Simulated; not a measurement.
# Ag2AsKO4, r2SCAN: a self-consistent calculation at fixed positions

Program: an electronic-structure code (development build), plane waves with its own PAW datasets. The cell is strained, with displaced atoms. It was generated, and needn't be a real material.

## Input

Lengths are in Å, energies in eV and positions fractional. Keys for the starting density, mixing and convergence are left out.

```yaml
crystal:
  lattice:
    - [-2.867016, 3.03781, 3.677267]
    - [2.914632, -2.866618, 3.574252]
    - [2.928146, 2.927748, -3.534559]
  atoms:
    - { symbol: Ag, position: [0.22725, 0.741863, 0.50499] }
    - { symbol: Ag, position: [0.747894, 0.20511, 0.488478] }
    - { symbol: As, position: [0.010411, 0.974806, 0.992237] }
    - { symbol: K, position: [0.500858, 0.506637, 0.988318] }
    - { symbol: O, position: [0.047192, 0.740002, 0.078648] }
    - { symbol: O, position: [0.308475, 0.355428, 0.355932] }
    - { symbol: O, position: [0.65336, 0.045915, 0.981997] }
    - { symbol: O, position: [0.944351, 0.950383, 0.660786] }
kpoints:
  mp_grid: { grid: [4, 4, 4], shift: [0.0, 0.0, 0.0] }
magnetization:
  spin_polarized: false
scf:
  occupations: { method: cold, width: 0.1289 }
  lower_state_search: "off"
hamiltonian:
  pseudopotentials: { kind: paw }
  xc: r2scan
basis:
  ecutwfc: 500
```

## Result

- Free energy: -23885.2713 eV per cell, -2985.6589 eV per atom (its zero depends on the PAW datasets)
- Energy extrapolated to zero smearing: -23885.2713 eV per cell
- Valence electrons: 86
- k-points at the start of the run: 36
- Spin: not polarised

Electrons near each atom are the smooth valence density's integral over a sphere (radii in Å: Ag 1.40, As 1.40, K 1.40, O 0.95). The spheres may overlap, only waves up to 11 Å⁻¹ are summed, and the values aren't ionic charges.

| Atom | Electrons |
|---|---|
| Ag 1 | 18.17 |
| Ag 2 | 17.93 |
| As 3 | 16.34 |
| K 4 | 7.86 |
| O 5 | 5.96 |
| O 6 | 5.59 |
| O 7 | 5.55 |
| O 8 | 5.85 |

Long-wave Fourier components of the smooth valence density, as its integral over the cell times exp(-iG·r), in electrons:

| h k l | d, Å | Re | Im |
|---|---|---|---|
| 1 0 0 | 4.713 | 12.5 | -0.91 |
| 0 1 0 | 4.576 | 15.3 | 3.93 |
| 1 0 -1 | 4.520 | 8.30 | 1.18 |
| 0 1 -1 | 4.499 | 9.53 | -0.98 |
| 0 0 1 | 4.215 | -8.54 | -1.22 |
| 1 -1 0 | 4.130 | -7.74 | 0.45 |
| 1 1 -1 | 3.623 | -14.6 | -6.45 |
| 1 -1 1 | 2.980 | 28.3 | -3.87 |
| 1 -1 -1 | 2.921 | 30.0 | -7.87 |
| 1 1 0 | 2.807 | 38.3 | 21.1 |
| 2 0 -1 | 2.756 | 39.5 | -11.5 |
| 0 2 -1 | 2.692 | 32.6 | -3.72 |
| 1 1 -2 | 2.691 | 33.3 | 14.1 |
| 1 0 1 | 2.551 | -0.70 | 5.59 |

This state isn't known to be the ground state.
